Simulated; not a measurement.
# Cd2Cl4, r2SCAN: a self-consistent calculation at fixed positions

Program: an electronic-structure code (development build), plane waves with its own PAW datasets. The cell is strained, with displaced atoms. It was generated, and needn't be a real material.

## Input

Lengths are in Å, energies in eV and positions fractional. Keys for the starting density, mixing and convergence are left out.

```yaml
crystal:
  lattice:
    - [5.93545, 3.403435, -0.016844]
    - [-1.955109, 3.362949, -0.003286]
    - [1.968235, 1.122826, 5.982336]
  atoms:
    - { symbol: Cd, position: [0.980397, 0.963201, 0.016664] }
    - { symbol: Cd, position: [0.509285, 0.531311, 0.995701] }
    - { symbol: Cl, position: [0.243566, 0.511249, 0.739943] }
    - { symbol: Cl, position: [0.731873, 0.021929, 0.815588] }
    - { symbol: Cl, position: [0.230356, 0.939969, 0.255317] }
    - { symbol: Cl, position: [0.700422, 0.500821, 0.279415] }
kpoints:
  mp_grid: { grid: [3, 5, 3], shift: [0.5, 0.5, 0.0] }
magnetization:
  spin_polarized: false
scf:
  occupations: { method: fermi_dirac, width: 0.1141 }
  lower_state_search: "off"
hamiltonian:
  pseudopotentials: { kind: paw }
  xc: r2scan
basis:
  ecutwfc: 500
```

## Result

- Free energy: -20878.0661 eV per cell, -3479.6777 eV per atom (its zero depends on the PAW datasets)
- Energy extrapolated to zero smearing: -20878.0661 eV per cell
- Valence electrons: 68
- k-points at the start of the run: 23
- Spin: not polarised

Electrons near each atom are the smooth valence density's integral over a sphere (radii in Å: Cd 1.40, Cl 1.28). The spheres may overlap, only waves up to 11 Å⁻¹ are summed, and the values aren't ionic charges.

| Atom | Electrons |
|---|---|
| Cd 1 | 18.50 |
| Cd 2 | 18.60 |
| Cl 3 | 6.16 |
| Cl 4 | 6.31 |
| Cl 5 | 6.19 |
| Cl 6 | 6.20 |

Long-wave Fourier components of the smooth valence density, as the integral over the cell of the density times exp(-iG·r), in electrons:

| h k l | d, Å | Re | Im |
|---|---|---|---|
| 1 0 0 | 6.404 | -1.66 | 2.87 |
| 0 0 1 | 5.988 | 35.9 | -1.85 |
| 1 0 1 | 5.430 | 0.28 | 3.34 |
| 0 1 0 | 3.890 | -0.50 | 8.02 |
| 1 0 -1 | 3.763 | -0.57 | 5.62 |
| 2 0 1 | 3.357 | 25.6 | 0.38 |
| 1 -1 0 | 3.332 | 27.1 | 0.60 |
| 1 1 0 | 3.317 | 30.4 | 2.02 |
| 0 1 -1 | 3.264 | 0.26 | 7.66 |
| 0 1 1 | 3.260 | 4.15 | 3.78 |
| 2 0 0 | 3.202 | 13.0 | -2.61 |
| 1 0 2 | 3.174 | -3.56 | -0.20 |
| 1 -1 1 | 3.171 | 12.4 | -0.12 |
| 1 1 1 | 3.154 | 12.7 | -0.40 |

This state isn't known to be the ground state.
